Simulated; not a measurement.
# Cu2Ir4S8, a composed functional: a self-consistent calculation at fixed positions

Program: an electronic-structure code (development build), plane waves with its own PAW datasets. The cell is strained, with displaced atoms. It was generated, and needn't be a real material.

## Input

Lengths are in Å, energies in eV and positions fractional. Keys for the starting density, mixing and convergence are left out.

```yaml
crystal:
  lattice:
    - [0.018982, 6.823107, 0.185577]
    - [6.658792, 0.018982, -0.192793]
    - [3.479675, 3.285526, -4.974747]
  atoms:
    - { symbol: Cu, position: [0.020166, 0.999834, 0.980286] }
    - { symbol: Cu, position: [0.770789, 0.296746, 0.477006] }
    - { symbol: Ir, position: [0.860529, 0.624395, 0.754526] }
    - { symbol: Ir, position: [0.383033, 0.668858, 0.205647] }
    - { symbol: Ir, position: [0.367142, 0.612633, 0.770451] }
    - { symbol: Ir, position: [0.35524, 0.115021, 0.263014] }
    - { symbol: S, position: [0.643488, 0.404484, 0.181041] }
    - { symbol: S, position: [0.161664, 0.439002, 0.714892] }
    - { symbol: S, position: [0.143726, 0.397039, 0.214175] }
    - { symbol: S, position: [0.148759, 0.845333, 0.723675] }
    - { symbol: S, position: [0.132927, 0.860514, 0.264984] }
    - { symbol: S, position: [0.617965, 0.39002, 0.747717] }
    - { symbol: S, position: [0.593998, 0.886463, 0.257225] }
    - { symbol: S, position: [0.580231, 0.831383, 0.818686] }
kpoints:
  mp_grid: { grid: [3, 4, 4], shift: [0.0, 0.5, 0.5] }
magnetization:
  spin_polarized: false
scf:
  occupations: { method: fermi_dirac }
  lower_state_search: "off"
hamiltonian:
  pseudopotentials: { kind: paw }
  xc: { exchange: { rpbe: 0.69, pbe: 0.31 }, correlation: pbesol }
basis:
  ecutwfc: 420
```

## Result

- Free energy: -68364.0440 eV per cell, -4883.1460 eV per atom (its zero depends on the PAW datasets)
- Energy extrapolated to zero smearing: -68363.9397 eV per cell
- Valence electrons: 154
- k-points at the start of the run: 24
- Spin: not polarised

Electrons near each atom are the smooth valence density's integral over a sphere (radii in Å: Cu 1.40, Ir 1.40, S 1.32). The spheres may overlap, only waves up to 11 Å⁻¹ are summed, and the values aren't ionic charges.

| Atom | Electrons |
|---|---|
| Cu 1 | 18.69 |
| Cu 2 | 18.92 |
| Ir 3 | 16.55 |
| Ir 4 | 16.87 |
| Ir 5 | 16.91 |
| Ir 6 | 16.48 |
| S 7 | 5.79 |
| S 8 | 5.85 |
| S 9 | 5.83 |
| S 10 | 5.94 |
| S 11 | 5.94 |
| S 12 | 5.80 |
| S 13 | 5.67 |
| S 14 | 6.30 |

Long-wave Fourier components of the smooth valence density, as its integral over the cell times exp(-iG·r), in electrons:

| h k l | d, Å | Re | Im |
|---|---|---|---|
| 1 0 0 | 5.766 | -3.61 | -8.87 |
| 0 1 1 | 5.677 | -4.19 | -3.28 |
| 1 0 1 | 5.479 | -8.51 | 0.26 |
| 0 1 0 | 5.383 | -8.83 | 9.95 |
| 0 0 1 | 4.959 | 7.17 | 0.08 |
| 1 1 1 | 4.779 | -2.24 | 4.90 |
| 1 -1 0 | 4.741 | -3.63 | -5.08 |
| 1 -1 -1 | 3.571 | 30.7 | -0.72 |
| 1 1 2 | 3.446 | 31.4 | -3.89 |
| 1 1 0 | 3.436 | 29.9 | -13.9 |
| 2 0 1 | 3.408 | 30.4 | -2.84 |
| 0 2 1 | 3.325 | 30.1 | -2.06 |
| 1 -1 1 | 3.299 | 29.0 | 13.0 |
| 1 0 -1 | 3.041 | 20.1 | -30.1 |

This state isn't known to be the ground state.
